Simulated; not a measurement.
# Zn2Al4O7, a composed functional: a self-consistent calculation at fixed positions

Program: an electronic-structure code (development build), plane waves with its own PAW datasets. The cell is a crystal's, with a point defect. It was generated, and needn't be a real material.

## Input

Lengths are in Å, energies in eV and positions fractional. Keys for the starting density, mixing and convergence are left out.

```yaml
crystal:
  lattice:
    - [0.012991, 4.15091, 4.180366]
    - [4.153025, 0.011409, 4.181948]
    - [4.125713, 4.12518, 0.038721]
  atoms:
    - { symbol: Zn, position: [0.124808, 0.113393, 0.126491] }
    - { symbol: Zn, position: [0.858101, 0.860983, 0.927467] }
    - { symbol: Al, position: [0.474424, 0.53614, 0.506399] }
    - { symbol: Al, position: [0.945619, 0.546672, 0.501106] }
    - { symbol: Al, position: [0.496589, 0.519069, 0.000257] }
    - { symbol: Al, position: [0.470661, 0.000142, 0.47266] }
    - { symbol: O, position: [0.254014, 0.270361, 0.253911] }
    - { symbol: O, position: [0.237661, 0.27979, 0.707988] }
    - { symbol: O, position: [0.741874, 0.305149, 0.720372] }
    - { symbol: O, position: [0.722737, 0.250643, 0.219545] }
    - { symbol: O, position: [0.761451, 0.769817, 0.706462] }
    - { symbol: O, position: [0.27222, 0.684469, 0.254296] }
    - { symbol: O, position: [0.715061, 0.758603, 0.28882] }
kpoints:
  mp_grid: { grid: [4, 4, 4], shift: [0.5, 0.5, 0.5] }
magnetization:
  spin_polarized: false
scf:
  occupations: { method: fermi_dirac }
  lower_state_search: "off"
hamiltonian:
  pseudopotentials: { kind: paw }
  xc: { exchange: { rpbe: 0.53, rpw86: 0.47 }, correlation: vwn5 }
total_charge: 1
basis:
  ecutwfc: 420
```

## Result

- Free energy: -13039.5997 eV per cell, -1003.0461 eV per atom (its zero depends on the PAW datasets)
- Energy extrapolated to zero smearing: -13039.5587 eV per cell
- Valence electrons: 77
- k-points at the start of the run: 32
- Spin: not polarised

Electrons near each atom are the smooth valence density's integral over a sphere (radii in Å: Zn 1.40, Al 1.40, O 0.95). The spheres may overlap, only waves up to 11 Å⁻¹ are summed, and the values aren't ionic charges.

| Atom | Electrons |
|---|---|
| Zn 1 | 11.64 |
| Zn 2 | 11.74 |
| Al 3 | 2.63 |
| Al 4 | 3.68 |
| Al 5 | 3.25 |
| Al 6 | 3.17 |
| O 7 | 5.80 |
| O 8 | 5.71 |
| O 9 | 5.77 |
| O 10 | 5.78 |
| O 11 | 5.78 |
| O 12 | 5.88 |
| O 13 | 6.01 |

Long-wave Fourier components of the smooth valence density, as its integral over the cell times exp(-iG·r), in electrons:

| h k l | d, Å | Re | Im |
|---|---|---|---|
| 1 1 1 | 4.807 | -3.46 | -4.23 |
| 0 1 0 | 4.790 | 6.57 | -3.80 |
| 1 0 0 | 4.787 | 8.13 | 5.99 |
| 0 0 1 | 4.748 | 8.82 | -8.58 |
| 1 1 0 | 4.162 | -6.60 | 1.65 |
| 0 1 1 | 4.133 | 7.47 | -2.01 |
| 1 0 1 | 4.132 | -3.58 | 2.19 |
| 1 2 1 | 2.947 | -13.4 | -2.17 |
| 2 1 1 | 2.946 | -21.6 | -0.77 |
| 1 -1 0 | 2.927 | 21.8 | 2.32 |
| 0 1 -1 | 2.919 | 12.5 | 2.37 |
| 1 0 -1 | 2.918 | 20.5 | -0.29 |
| 1 1 2 | 2.917 | -11.4 | 0.22 |
| 2 2 1 | 2.518 | -6.43 | -4.33 |

This state isn't known to be the ground state.
